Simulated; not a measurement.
# S4GeHgCu2, PBE: a self-consistent calculation at fixed positions

Program: an electronic-structure code (development build), plane waves with its own PAW datasets. The cell is strained, with displaced atoms. It was generated, and needn't be a real material.

## Input

Lengths are in Å, energies in eV and positions fractional. Keys for the starting density, mixing and convergence are left out.

```yaml
crystal:
  lattice:
    - [-0.078438, 5.610381, 0.003815]
    - [5.641162, -0.078438, 0.001206]
    - [2.780204, 2.762307, -5.231103]
  atoms:
    - { symbol: S, position: [0.394531, 0.402736, 0.73891] }
    - { symbol: S, position: [0.587782, 0.118011, 0.269038] }
    - { symbol: S, position: [0.868134, 0.871476, 0.728529] }
    - { symbol: S, position: [0.127499, 0.593343, 0.266212] }
    - { symbol: Ge, position: [0.49278, 0.500519, 0.999428] }
    - { symbol: Hg, position: [0.00443, 0.997181, 0.004587] }
    - { symbol: Cu, position: [0.74938, 0.255367, 0.495523] }
    - { symbol: Cu, position: [0.251626, 0.754753, 0.496331] }
kpoints:
  mp_grid: { grid: [4, 4, 4], shift: [0.0, 0.0, 0.5] }
magnetization:
  spin_polarized: false
scf:
  occupations: { method: fermi_dirac, width: 0.0935 }
  lower_state_search: "off"
hamiltonian:
  pseudopotentials: { kind: paw }
  xc: pbe
basis:
  ecutwfc: 420
```

## Result

- Free energy: -34969.1978 eV per cell, -4371.1497 eV per atom (its zero depends on the PAW datasets)
- Energy extrapolated to zero smearing: -34969.1934 eV per cell
- Valence electrons: 96
- k-points at the start of the run: 32
- Spin: not polarised

Electrons near each atom are the smooth valence density's integral over a sphere (radii in Å: S 1.32, Ge 1.40, Hg 1.40, Cu 1.40). The spheres may overlap, only waves up to 11 Å⁻¹ are summed, and the values aren't ionic charges.

| Atom | Electrons |
|---|---|
| S 1 | 5.42 |
| S 2 | 5.40 |
| S 3 | 5.36 |
| S 4 | 5.42 |
| Ge 5 | 13.07 |
| Hg 6 | 18.63 |
| Cu 7 | 18.62 |
| Cu 8 | 18.71 |

Long-wave Fourier components of the smooth valence density, as its integral over the cell times exp(-iG·r), in electrons:

| h k l | d, Å | Re | Im |
|---|---|---|---|
| 0 0 1 | 5.234 | -7.55 | -1.33 |
| 0 1 0 | 4.966 | 3.69 | 0.45 |
| 0 1 1 | 4.964 | 3.35 | -0.49 |
| 1 0 0 | 4.947 | 3.31 | -1.29 |
| 1 0 1 | 4.941 | 3.64 | -1.53 |
| 1 -1 0 | 4.033 | -6.27 | -0.72 |
| 1 1 1 | 3.922 | -6.38 | 1.21 |
| 1 -1 -1 | 3.196 | 53.1 | -11.1 |
| 1 -1 1 | 3.194 | 52.7 | 12.5 |
| 1 1 0 | 3.141 | 51.8 | 10.2 |
| 1 1 2 | 3.137 | 52.9 | -10.9 |
| 0 1 -1 | 2.968 | 3.61 | 0.65 |
| 0 1 2 | 2.966 | 4.06 | -0.73 |
| 1 0 -1 | 2.965 | 3.85 | -0.60 |

This state isn't known to be the ground state.
